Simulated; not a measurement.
# Te4N4C4Ca2, PBE: a self-consistent calculation at fixed positions

Program: an electronic-structure code (development build), plane waves with its own PAW datasets. The cell is disordered. It was generated, and needn't be a real material.

## Input

Lengths are in Å, energies in eV and positions fractional. Keys for the starting density, mixing and convergence are left out.

```yaml
crystal:
  lattice:
    - [7.46773, -0.210062, 0.004028]
    - [0.656787, 6.978907, -0.818255]
    - [0.822777, -0.667123, 6.631549]
  atoms:
    - { symbol: Te, position: [0.132181, 0.204896, 0.315] }
    - { symbol: Te, position: [0.458384, 0.288604, 0.598901] }
    - { symbol: Te, position: [0.15525, 0.541256, 0.047303] }
    - { symbol: Te, position: [0.863877, 0.111844, 0.695694] }
    - { symbol: "N", position: [0.104072, 0.836988, 0.398892] }
    - { symbol: "N", position: [0.350337, 0.864795, 0.137072] }
    - { symbol: "N", position: [0.266364, 0.570243, 0.451268] }
    - { symbol: "N", position: [0.633277, 0.173588, 0.057155] }
    - { symbol: C, position: [0.304929, 0.92467, 0.629382] }
    - { symbol: C, position: [0.360988, 0.118476, 0.938349] }
    - { symbol: C, position: [0.516753, 0.593538, 0.925573] }
    - { symbol: C, position: [0.527853, 0.476917, 0.229994] }
    - { symbol: Ca, position: [0.881522, 0.605395, 0.667505] }
    - { symbol: Ca, position: [0.739222, 0.835096, 0.23847] }
kpoints:
  mp_grid: { grid: [3, 3, 3], shift: [0.0, 0.0, 0.0] }
magnetization:
  spin_polarized: false
scf:
  occupations: { method: fermi_dirac }
  lower_state_search: "off"
hamiltonian:
  pseudopotentials: { kind: paw }
  xc: pbe
basis:
  ecutwfc: 420
```

## Result

- Free energy: -34059.2375 eV per cell, -2432.8027 eV per atom (its zero depends on the PAW datasets)
- Energy extrapolated to zero smearing: -34059.0574 eV per cell
- Valence electrons: 120
- k-points at the start of the run: 14
- Spin: not polarised

Electrons near each atom are the smooth valence density's integral over a sphere (radii in Å: Te 1.40, N 1.02, C 1.06, Ca 1.40). The spheres may overlap, only waves up to 11 Å⁻¹ are summed, and the values aren't ionic charges.

| Atom | Electrons |
|---|---|
| Te 1 | 13.80 |
| Te 2 | 13.77 |
| Te 3 | 13.79 |
| Te 4 | 13.89 |
| N 5 | 4.24 |
| N 6 | 4.18 |
| N 7 | 4.22 |
| N 8 | 4.22 |
| C 9 | 2.90 |
| C 10 | 2.96 |
| C 11 | 3.03 |
| C 12 | 2.96 |
| Ca 13 | 8.24 |
| Ca 14 | 8.22 |

Long-wave Fourier components of the smooth valence density, as its integral over the cell times exp(-iG·r), in electrons:

| h k l | d, Å | Re | Im |
|---|---|---|---|
| 1 0 0 | 7.379 | 5.56 | -13.9 |
| 0 1 0 | 6.883 | -1.91 | -14.4 |
| 0 0 1 | 6.511 | -7.98 | -3.94 |
| 0 1 -1 | 5.326 | -17.7 | 10.9 |
| 1 1 0 | 5.285 | -0.97 | 18.3 |
| 1 0 1 | 5.268 | -20.3 | -4.54 |
| 1 -1 0 | 4.815 | 6.13 | 5.89 |
| 1 0 -1 | 4.571 | 12.8 | 1.04 |
| 1 -1 1 | 4.412 | -6.07 | 3.33 |
| 0 1 1 | 4.298 | 1.81 | 11.0 |
| 1 1 -1 | 4.231 | 1.87 | -9.88 |
| 1 1 1 | 3.986 | -13.1 | 12.0 |
| 2 0 0 | 3.690 | -4.41 | 0.46 |
| 1 -1 -1 | 3.490 | -24.6 | 17.4 |

This state isn't known to be the ground state.
